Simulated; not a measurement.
# CdTiO3, PBE with spin-orbit coupling: a self-consistent calculation at fixed positions

Program: an electronic-structure code (development build), plane waves with its own PAW datasets. The cell matches entry 1010902 of the Crystallography Open Database, at 0.997 times its volume per atom.

## Input

Lengths are in Å, energies in eV and positions fractional. Keys for the starting density, mixing and convergence are left out.

```yaml
crystal:
  lattice:
    - [3.745731, 0.0, 0.0]
    - [0.0, 3.745731, 0.0]
    - [0.0, 0.0, 3.745731]
  atoms:
    - { symbol: Cd, position: [0.0, 0.0, 0.0] }
    - { symbol: Ti, position: [0.5, 0.5, 0.5], spin: 1, spin_axis: [0.0, 0.0, 1.0] }
    - { symbol: O, position: [0.0, 0.0, 0.5] }
    - { symbol: O, position: [0.5, 0.0, 0.0] }
    - { symbol: O, position: [0.0, 0.5, 0.0] }
kpoints:
  mp_grid: { grid: [5, 5, 5], shift: [0.5, 0.5, 0.5] }
magnetization:
  noncollinear: true
  spin_orbit: true
scf:
  occupations: { method: fermi_dirac }
hamiltonian:
  pseudopotentials: { kind: paw_fr }
  xc: pbe
basis:
  ecutwfc: 420
```

## Result

- Free energy: -12451.2553 eV per cell, -2490.2511 eV per atom (its zero depends on the PAW datasets)
- Energy extrapolated to zero smearing: -12451.1747 eV per cell
- Valence electrons: 50
- k-points at the start of the run: 18
- Spin: spinor wavefunctions
- Total spin moment of the cell: about (0.0, 0.0, 1.4) μB

Electrons near each atom are the smooth valence density's integral over a sphere (radii in Å: Cd 1.40, Ti 1.40, O 0.95). The spheres may overlap, only waves up to 11 Å⁻¹ are summed, and the values aren't ionic charges. The spin moments are the program's own, under a smooth weight round each atom that overlaps its neighbours', so an atom can show some of a neighbour's spin and they needn't add up to the total.

| Atom | Electrons | Spin moment (x, y, z), μB |
|---|---|---|
| Cd 1 | 20.92 | 0.00, 0.00, -0.01 |
| Ti 2 | 10.30 | 0.00, 0.00, 1.21 |
| O 3 | 5.80 | 0.00, 0.00, 0.00 |
| O 4 | 5.80 | 0.00, 0.00, 0.00 |
| O 5 | 5.80 | 0.00, 0.00, 0.00 |

Long-wave Fourier components of the smooth valence density, as the integral over the cell of the density times exp(-iG·r), in electrons:

| h k l | d, Å | Re | Im |
|---|---|---|---|
| 0 0 1 | 3.746 | 11.8 | 0.00 |
| 0 1 0 | 3.746 | 11.8 | 0.00 |
| 1 0 0 | 3.746 | 11.8 | 0.00 |
| 0 1 1 | 2.649 | 14.6 | 0.00 |
| 0 1 -1 | 2.649 | 14.6 | 0.00 |
| 1 0 1 | 2.649 | 14.6 | 0.00 |
| 1 0 -1 | 2.649 | 14.6 | 0.00 |
| 1 1 0 | 2.649 | 14.6 | 0.00 |
| 1 -1 0 | 2.649 | 14.6 | 0.00 |
| 1 1 1 | 2.163 | -5.27 | 0.00 |
| 1 1 -1 | 2.163 | -5.27 | 0.00 |
| 1 -1 1 | 2.163 | -5.27 | 0.00 |
| 1 -1 -1 | 2.163 | -5.27 | 0.00 |
| 0 0 2 | 1.873 | 21.3 | 0.00 |

This state isn't known to be the ground state.
